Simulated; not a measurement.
# Ag2Al2O4, PBE: a self-consistent calculation at fixed positions

Program: an electronic-structure code (development build), plane waves with its own PAW datasets. The cell is strained, with displaced atoms. It was generated, and needn't be a real material. It carries a charge of -2 e.

## Input

Lengths are in Å, energies in eV and positions fractional. Keys for the starting density, mixing and convergence are left out.

```yaml
crystal:
  lattice:
    - [2.886787, 0.058703, 0.04475]
    - [-1.392555, 2.570945, 0.020935]
    - [0.175829, 0.196498, 11.407408]
  atoms:
    - { symbol: Ag, position: [0.228997, 0.588617, 0.255937] }
    - { symbol: Ag, position: [0.66585, 0.277659, 0.756229] }
    - { symbol: Al, position: [0.100679, 0.998083, 0.996624] }
    - { symbol: Al, position: [0.043703, 0.963452, 0.494661] }
    - { symbol: O, position: [0.308063, 0.681343, 0.074705] }
    - { symbol: O, position: [0.636568, 0.33659, 0.560454] }
    - { symbol: O, position: [0.383011, 0.653694, 0.417782] }
    - { symbol: O, position: [0.60714, 0.313761, 0.929738] }
kpoints:
  mp_grid: { grid: [7, 7, 2], shift: [0.5, 0.5, 0.0] }
magnetization:
  spin_polarized: false
scf:
  occupations: { method: fermi_dirac }
  lower_state_search: "off"
hamiltonian:
  pseudopotentials: { kind: paw }
  xc: pbe
total_charge: -2
basis:
  ecutwfc: 420
```

## Result

- Free energy: -18498.0163 eV per cell, -2312.2520 eV per atom (its zero depends on the PAW datasets)
- Energy extrapolated to zero smearing: -18497.9648 eV per cell
- Valence electrons: 70
- k-points at the start of the run: 50
- Spin: not polarised

Electrons near each atom are the smooth valence density's integral over a sphere (radii in Å: Ag 1.40, Al 1.40, O 0.95). The spheres may overlap, only waves up to 11 Å⁻¹ are summed, and the values aren't ionic charges.

| Atom | Electrons |
|---|---|
| Ag 1 | 18.74 |
| Ag 2 | 18.56 |
| Al 3 | 5.72 |
| Al 4 | 4.48 |
| O 5 | 6.00 |
| O 6 | 5.99 |
| O 7 | 6.02 |
| O 8 | 6.10 |

Long-wave Fourier components of the smooth valence density, as the integral over the cell of the density times exp(-iG·r), in electrons:

| h k l | d, Å | Re | Im |
|---|---|---|---|
| 0 0 1 | 11.399 | 0.02 | -0.88 |
| 0 0 2 | 5.699 | -16.2 | 3.47 |
| 0 0 3 | 3.800 | -0.22 | -0.62 |
| 0 0 4 | 2.850 | 21.2 | -4.02 |
| 0 1 0 | 2.598 | -18.8 | -5.33 |
| 1 0 0 | 2.564 | -14.2 | -2.52 |
| 0 1 1 | 2.551 | 24.2 | 7.42 |
| 1 0 1 | 2.525 | -24.9 | -8.10 |
| 0 1 -1 | 2.515 | -21.3 | -8.23 |
| 1 -1 0 | 2.481 | -20.5 | 0.23 |
| 1 0 -1 | 2.479 | 25.5 | 6.17 |
| 1 -1 1 | 2.429 | 19.0 | -2.22 |
| 1 -1 -1 | 2.419 | -22.8 | -0.69 |
| 0 1 2 | 2.394 | 7.23 | 2.63 |

This state isn't known to be the ground state.
